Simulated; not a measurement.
# Ca4Si2, a composed functional: a self-consistent calculation at fixed positions

Program: an electronic-structure code (development build), plane waves with its own PAW datasets. The cell is a crystal's, with a point defect. It was generated, and needn't be a real material.

## Input

Lengths are in Å, energies in eV and positions fractional. Keys for the starting density, mixing and convergence are left out.

```yaml
crystal:
  lattice:
    - [2.625093, 4.626714, 0.068345]
    - [-2.66237, 4.648236, 0.039991]
    - [0.036921, 0.081448, 6.732217]
  atoms:
    - { symbol: Ca, position: [0.368085, 0.328472, 0.311999] }
    - { symbol: Si, position: [0.660891, 0.673856, 0.797909] }
    - { symbol: Si, position: [0.026204, 0.984647, 0.04776] }
    - { symbol: Ca, position: [0.002952, 0.988771, 0.564554] }
    - { symbol: Ca, position: [0.375007, 0.305479, 0.780471] }
    - { symbol: Ca, position: [0.651937, 0.6879, 0.302055] }
kpoints:
  mp_grid: { grid: [2, 2, 2], shift: [0, 0, 0] }
magnetization:
  spin_polarized: false
scf:
  occupations: { method: methfessel_paxton, width: 0.0597 }
hamiltonian:
  pseudopotentials: { kind: paw }
  xc:
    exchange: pbe
    correlation: pbe
    exx: { coeff: 0.404, omega: 0.323 }
basis:
  ecutwfc: 420
```

## Result

The hybrid ran on the mesh above. Its free energy and density were then corrected to a 4×4×3 mesh, by adding the change that a PBE run showed between the two meshes.

- Free energy: -8543.5858 eV per cell, -1423.9310 eV per atom (its zero depends on the PAW datasets)
- Valence electrons: 48
- k-points at the start of the run: 8
- Spin: not polarised

Electrons near each atom are the smooth valence density's integral over a sphere (radii in Å: Ca 1.40, Si 1.40). The spheres may overlap, only waves up to 11 Å⁻¹ are summed, and the values aren't ionic charges.

| Atom | Electrons |
|---|---|
| Ca 1 | 8.45 |
| Si 2 | 2.92 |
| Si 3 | 2.88 |
| Ca 4 | 8.40 |
| Ca 5 | 8.43 |
| Ca 6 | 8.42 |

Long-wave Fourier components of the smooth valence density, as its integral over the cell times exp(-iG·r), in electrons:

| h k l | d, Å | Re | Im |
|---|---|---|---|
| 0 0 1 | 6.731 | -8.31 | -2.07 |
| 1 1 0 | 4.636 | -0.90 | 5.50 |
| 0 1 0 | 4.609 | -0.10 | -3.66 |
| 1 0 0 | 4.577 | -5.90 | -3.06 |
| 1 1 1 | 3.861 | -7.09 | 3.29 |
| 1 0 1 | 3.823 | 1.09 | 3.63 |
| 0 1 1 | 3.807 | 1.91 | 3.42 |
| 0 1 -1 | 3.799 | -7.72 | -4.88 |
| 1 1 -1 | 3.776 | 0.97 | -3.93 |
| 1 0 -1 | 3.748 | -6.22 | -4.65 |
| 0 0 2 | 3.365 | -10.6 | 5.56 |
| 1 1 2 | 2.755 | 7.73 | -11.7 |
| 1 0 2 | 2.739 | 13.6 | -7.68 |
| 0 1 2 | 2.721 | 11.2 | -4.02 |

This state isn't known to be the ground state.
